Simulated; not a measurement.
# Ag3Tb3Ge3, PBE: a self-consistent calculation at fixed positions

Program: an electronic-structure code (development build), plane waves with its own PAW datasets. The cell is strained, with displaced atoms. It was generated, and needn't be a real material.

## Input

Lengths are in Å, energies in eV and positions fractional. Keys for the starting density, mixing and convergence are left out.

```yaml
crystal:
  lattice:
    - [7.242564, 0.091115, -0.017818]
    - [-3.542374, 6.13748, -0.009425]
    - [-0.010313, -0.012253, 4.162783]
  atoms:
    - { symbol: Ag, position: [0.989541, 0.94183, 0.061824] }
    - { symbol: Tb, position: [0.610058, 0.054015, 0.020639] }
    - { symbol: Tb, position: [0.412437, 0.440972, 0.031126] }
    - { symbol: Tb, position: [0.968883, 0.562934, 0.933854] }
    - { symbol: Ge, position: [0.267831, 0.021665, 0.399343] }
    - { symbol: Ge, position: [0.735217, 0.730826, 0.423894] }
    - { symbol: Ge, position: [0.993384, 0.218203, 0.428669] }
    - { symbol: Ag, position: [0.31992, 0.675983, 0.534725] }
    - { symbol: Ag, position: [0.638749, 0.327244, 0.533831] }
kpoints:
  mp_grid: { grid: [3, 3, 4], shift: [0.5, 0.5, 0.5] }
magnetization:
  spin_polarized: false
scf:
  occupations: { method: fermi_dirac }
  lower_state_search: "off"
hamiltonian:
  pseudopotentials: { kind: paw }
  xc: pbe
basis:
  ecutwfc: 420
```

## Result

- Free energy: -65473.2924 eV per cell, -7274.8103 eV per atom (its zero depends on the PAW datasets)
- Energy extrapolated to zero smearing: -65472.0768 eV per cell
- Valence electrons: 156
- k-points at the start of the run: 18
- Spin: not polarised

Electrons near each atom are the smooth valence density's integral over a sphere (radii in Å: Ag 1.40, Tb 1.40, Ge 1.40). The spheres may overlap, only waves up to 11 Å⁻¹ are summed, and the values aren't ionic charges.

| Atom | Electrons |
|---|---|
| Ag 1 | 18.52 |
| Tb 2 | 16.96 |
| Tb 3 | 16.97 |
| Tb 4 | 17.00 |
| Ge 5 | 13.13 |
| Ge 6 | 13.13 |
| Ge 7 | 12.90 |
| Ag 8 | 18.19 |
| Ag 9 | 18.44 |

Long-wave Fourier components of the smooth valence density, as its integral over the cell times exp(-iG·r), in electrons:

| h k l | d, Å | Re | Im |
|---|---|---|---|
| 1 0 0 | 6.318 | -1.83 | 4.43 |
| 0 1 0 | 6.181 | -1.27 | -0.42 |
| 1 -1 0 | 6.180 | 1.25 | -8.50 |
| 0 0 1 | 4.163 | -3.72 | -14.9 |
| 1 1 0 | 3.621 | 18.7 | 10.8 |
| 2 -1 0 | 3.620 | 18.5 | -3.11 |
| 1 -2 0 | 3.543 | 10.2 | -8.18 |
| 1 0 -1 | 3.488 | 12.2 | 8.53 |
| 1 0 1 | 3.465 | 9.01 | 2.15 |
| 0 1 -1 | 3.462 | 6.84 | 19.4 |
| 1 -1 -1 | 3.454 | 4.51 | 16.4 |
| 1 -1 1 | 3.451 | 6.28 | -21.3 |
| 0 1 1 | 3.443 | 2.44 | -16.7 |
| 2 0 0 | 3.159 | 11.6 | 3.62 |

This state isn't known to be the ground state.
